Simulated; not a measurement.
# GeTl2As2S6, a composed functional: a self-consistent calculation at fixed positions

Program: an electronic-structure code (development build), plane waves with its own PAW datasets. The cell is a known structure type with other elements put in, then strained and with its atoms displaced. It was generated, and needn't be a real material.

## Input

Lengths are in Å, energies in eV and positions fractional. Keys for the starting density, mixing and convergence are left out.

```yaml
crystal:
  lattice:
    - [6.41014, -0.058801, -0.169563]
    - [-3.255993, 5.626011, 0.192689]
    - [-0.181849, 0.133628, 6.682808]
  atoms:
    - { symbol: Ge, position: [0.984277, 0.014778, 0.976542] }
    - { symbol: Tl, position: [0.362122, 0.674865, 0.408402] }
    - { symbol: Tl, position: [0.646199, 0.301772, 0.61523] }
    - { symbol: As, position: [0.342254, 0.683349, 0.921301] }
    - { symbol: As, position: [0.662763, 0.33912, 0.080119] }
    - { symbol: S, position: [0.22879, 0.361222, 0.773501] }
    - { symbol: S, position: [0.666292, 0.849187, 0.786325] }
    - { symbol: S, position: [0.161993, 0.807659, 0.749732] }
    - { symbol: S, position: [0.789636, 0.642484, 0.249453] }
    - { symbol: S, position: [0.327087, 0.126586, 0.198129] }
    - { symbol: S, position: [0.89124, 0.220541, 0.193615] }
kpoints:
  mp_grid: { grid: [3, 3, 3], shift: [0.0, 0.0, 0.0] }
magnetization:
  spin_polarized: false
scf:
  occupations: { method: fermi_dirac }
  lower_state_search: "off"
hamiltonian:
  pseudopotentials: { kind: paw }
  xc: { exchange: pbe, correlation: vwn5 }
basis:
  ecutwfc: 420
```

## Result

- Free energy: -42711.9787 eV per cell, -3882.9072 eV per atom (its zero depends on the PAW datasets)
- Energy extrapolated to zero smearing: -42711.9632 eV per cell
- Valence electrons: 106
- k-points at the start of the run: 14
- Spin: not polarised

Electrons near each atom are the smooth valence density's integral over a sphere (radii in Å: Ge 1.40, Tl 1.40, As 1.40, S 1.32). The spheres may overlap, only waves up to 11 Å⁻¹ are summed, and the values aren't ionic charges.

| Atom | Electrons |
|---|---|
| Ge 1 | 13.21 |
| Tl 2 | 11.22 |
| Tl 3 | 11.21 |
| As 4 | 14.99 |
| As 5 | 14.92 |
| S 6 | 5.57 |
| S 7 | 5.79 |
| S 8 | 5.62 |
| S 9 | 5.50 |
| S 10 | 5.61 |
| S 11 | 5.61 |

Long-wave Fourier components of the smooth valence density, as its integral over the cell times exp(-iG·r), in electrons:

| h k l | d, Å | Re | Im |
|---|---|---|---|
| 0 0 1 | 6.672 | 23.9 | 3.41 |
| 1 -1 0 | 5.597 | -6.58 | 2.46 |
| 0 1 0 | 5.593 | -5.67 | -0.54 |
| 1 0 0 | 5.517 | -11.5 | 0.47 |
| 1 -1 -1 | 4.434 | 15.5 | 1.81 |
| 0 1 1 | 4.370 | 1.50 | 0.38 |
| 1 0 -1 | 4.309 | 1.46 | 1.96 |
| 0 1 -1 | 4.207 | 14.8 | -5.59 |
| 1 0 1 | 4.197 | 16.6 | 1.24 |
| 1 -1 1 | 4.156 | 0.60 | 1.05 |
| 0 0 2 | 3.336 | 8.42 | 0.58 |
| 1 -2 0 | 3.246 | 38.8 | 2.35 |
| 2 -1 0 | 3.201 | 38.1 | 3.02 |
| 1 1 0 | 3.199 | 38.9 | -2.63 |

This state isn't known to be the ground state.
